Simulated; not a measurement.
# NiC2N2S2, LDA +U: a self-consistent calculation at fixed positions

Program: an electronic-structure code (development build), plane waves with its own PAW datasets. The cell is a known structure type with other elements put in, at an estimated volume. It was generated, and needn't be a real material.

## Input

Lengths are in Å, energies in eV and positions fractional. Keys for the starting density, mixing and convergence are left out.

```yaml
crystal:
  lattice:
    - [3.86066, 0.0, 0.0]
    - [1.637071, 5.113988, 0.0]
    - [0.513889, 1.089484, 5.85947]
  atoms:
    - { symbol: Ni, position: [0.0, 0.0, 0.0], spin: 2.0 }
    - { symbol: C, position: [0.22451, 0.51547, 0.78756] }
    - { symbol: C, position: [0.77549, 0.48453, 0.21244] }
    - { symbol: "N", position: [0.84415, 0.28463, 0.15861] }
    - { symbol: "N", position: [0.15585, 0.71537, 0.84139] }
    - { symbol: S, position: [0.32667, 0.22294, 0.71543] }
    - { symbol: S, position: [0.67333, 0.77706, 0.28457] }
kpoints:
  mp_grid: { grid: [5, 4, 3], shift: [0.0, 0.5, 0.0] }
magnetization:
  spin_polarized: true
scf:
  occupations: { method: cold, width: 0.1385 }
hamiltonian:
  pseudopotentials: { kind: paw }
  xc: lda
  hubbard:
    projectors: all-electron-ortho-atomic
    sites:
      - { species: Ni, l: d, u_eff: 6.77 }
      - { species: S, l: p, u_eff: 0.0 }
    v: [{ species: [Ni, S], l: [d, p], v: 1.51, r_cut: 2.855 }]
basis:
  ecutwfc: 420
```

## Result

- Free energy: -8741.7057 eV per cell, -1248.8151 eV per atom (its zero depends on the PAW datasets)
- Energy extrapolated to zero smearing: -8741.7057 eV per cell
- Valence electrons: 48
- k-points at the start of the run: 30
- Spin: collinear
- Total spin moment of the cell: about 0.0 μB

Electrons near each atom are the smooth valence density's integral over a sphere (radii in Å: Ni 1.38, C 1.06, N 1.02, S 1.32). The spheres may overlap, only waves up to 11 Å⁻¹ are summed, and the values aren't ionic charges. The spin moments are the program's own, from other spheres that don't overlap.

| Atom | Electrons | Spin moment, μB |
|---|---|---|
| Ni 1 | 17.93 | 0.10 |
| C 2 | 5.01 | 0.00 |
| C 3 | 5.01 | 0.00 |
| N 4 | 5.47 | -0.01 |
| N 5 | 5.47 | -0.01 |
| S 6 | 5.62 | -0.01 |
| S 7 | 5.62 | -0.01 |

Long-wave Fourier components of the smooth valence density, as its integral over the cell times exp(-iG·r), in electrons:

| h k l | d, Å | Re | Im |
|---|---|---|---|
| 0 0 1 | 5.859 | 20.9 | 0.00 |
| 0 1 0 | 5.028 | 9.33 | 0.00 |
| 0 1 1 | 4.215 | 13.1 | 0.00 |
| 1 0 0 | 3.675 | 16.7 | 0.00 |
| 0 1 -1 | 3.512 | 12.5 | 0.00 |
| 1 1 0 | 3.499 | 13.2 | 0.00 |
| 1 1 1 | 3.229 | 7.04 | 0.00 |
| 1 0 1 | 3.152 | 30.6 | 0.00 |
| 1 0 -1 | 3.077 | 2.67 | 0.00 |
| 0 0 2 | 2.930 | 2.43 | 0.00 |
| 1 1 -1 | 2.820 | 25.7 | 0.00 |
| 0 1 2 | 2.760 | 8.93 | 0.00 |
| 1 -1 0 | 2.622 | 9.28 | 0.00 |
| 0 2 0 | 2.514 | 7.07 | 0.00 |

This state isn't known to be the ground state.
